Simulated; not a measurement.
# B2Ce6S6, PBE: a self-consistent calculation at fixed positions

Program: an electronic-structure code (development build), plane waves with its own PAW datasets. The cell is a known structure type with other elements put in, then strained and with its atoms displaced. It was generated, and needn't be a real material.

## Input

Lengths are in Å, energies in eV and positions fractional. Keys for the starting density, mixing and convergence are left out.

```yaml
crystal:
  lattice:
    - [0.248985, 6.906954, -0.058498]
    - [6.218899, -3.232047, 0.061811]
    - [-2.010688, 3.445408, -7.984963]
  atoms:
    - { symbol: B, position: [0.925597, 0.729604, 0.726607] }
    - { symbol: B, position: [0.066415, 0.250968, 0.264906] }
    - { symbol: Ce, position: [0.595515, 0.296419, 0.505544] }
    - { symbol: Ce, position: [0.820927, 0.212663, 0.000771] }
    - { symbol: Ce, position: [0.385649, 0.710254, 0.486447] }
    - { symbol: Ce, position: [0.205896, 0.83024, 0.010074] }
    - { symbol: S, position: [0.631073, 0.757198, 0.757135] }
    - { symbol: S, position: [0.323529, 0.219457, 0.256444] }
    - { symbol: Ce, position: [0.480907, 0.502767, 0.007729] }
    - { symbol: Ce, position: [0.005733, 0.006685, 0.503642] }
    - { symbol: S, position: [0.209913, 0.046269, 0.759887] }
    - { symbol: S, position: [0.91035, 0.476812, 0.755797] }
    - { symbol: S, position: [0.830871, 0.979812, 0.24386] }
    - { symbol: S, position: [0.08001, 0.528518, 0.259287] }
kpoints:
  mp_grid: { grid: [3, 3, 3], shift: [0.5, 0.0, 0.0] }
magnetization:
  spin_polarized: false
scf:
  occupations: { method: fermi_dirac }
  lower_state_search: "off"
hamiltonian:
  pseudopotentials: { kind: paw }
  xc: pbe
basis:
  ecutwfc: 420
```

## Result

- Free energy: -45190.2657 eV per cell, -3227.8761 eV per atom (its zero depends on the PAW datasets)
- Energy extrapolated to zero smearing: -45189.4480 eV per cell
- Valence electrons: 114
- k-points at the start of the run: 14
- Spin: not polarised

Electrons near each atom are the smooth valence density's integral over a sphere (radii in Å: B 1.15, Ce 1.40, S 1.32). The spheres may overlap, only waves up to 11 Å⁻¹ are summed, and the values aren't ionic charges.

| Atom | Electrons |
|---|---|
| B 1 | 2.80 |
| B 2 | 3.15 |
| Ce 3 | 9.31 |
| Ce 4 | 9.30 |
| Ce 5 | 9.31 |
| Ce 6 | 9.34 |
| S 7 | 5.39 |
| S 8 | 5.58 |
| Ce 9 | 9.35 |
| Ce 10 | 9.35 |
| S 11 | 5.30 |
| S 12 | 5.47 |
| S 13 | 5.48 |
| S 14 | 5.46 |

Long-wave Fourier components of the smooth valence density, as its integral over the cell times exp(-iG·r), in electrons:

| h k l | d, Å | Re | Im |
|---|---|---|---|
| 0 0 1 | 7.944 | -0.20 | -1.48 |
| 0 1 0 | 6.106 | 2.45 | -1.58 |
| 1 0 0 | 6.023 | 3.00 | -3.81 |
| 1 -1 1 | 5.735 | 3.75 | 0.90 |
| 0 1 -1 | 5.611 | 3.01 | 0.43 |
| 1 0 1 | 5.556 | -5.04 | -1.78 |
| 1 -1 0 | 5.235 | 2.97 | -0.23 |
| 0 1 1 | 4.320 | -12.8 | -0.89 |
| 1 0 -1 | 4.286 | 7.48 | 1.41 |
| 1 -1 2 | 4.225 | -8.53 | -0.74 |
| 0 0 2 | 3.972 | 14.0 | 0.13 |
| 0 1 -2 | 3.824 | 0.45 | 0.28 |
| 1 0 2 | 3.809 | -12.1 | -1.59 |
| 1 1 0 | 3.719 | 22.4 | -4.01 |

This state isn't known to be the ground state.
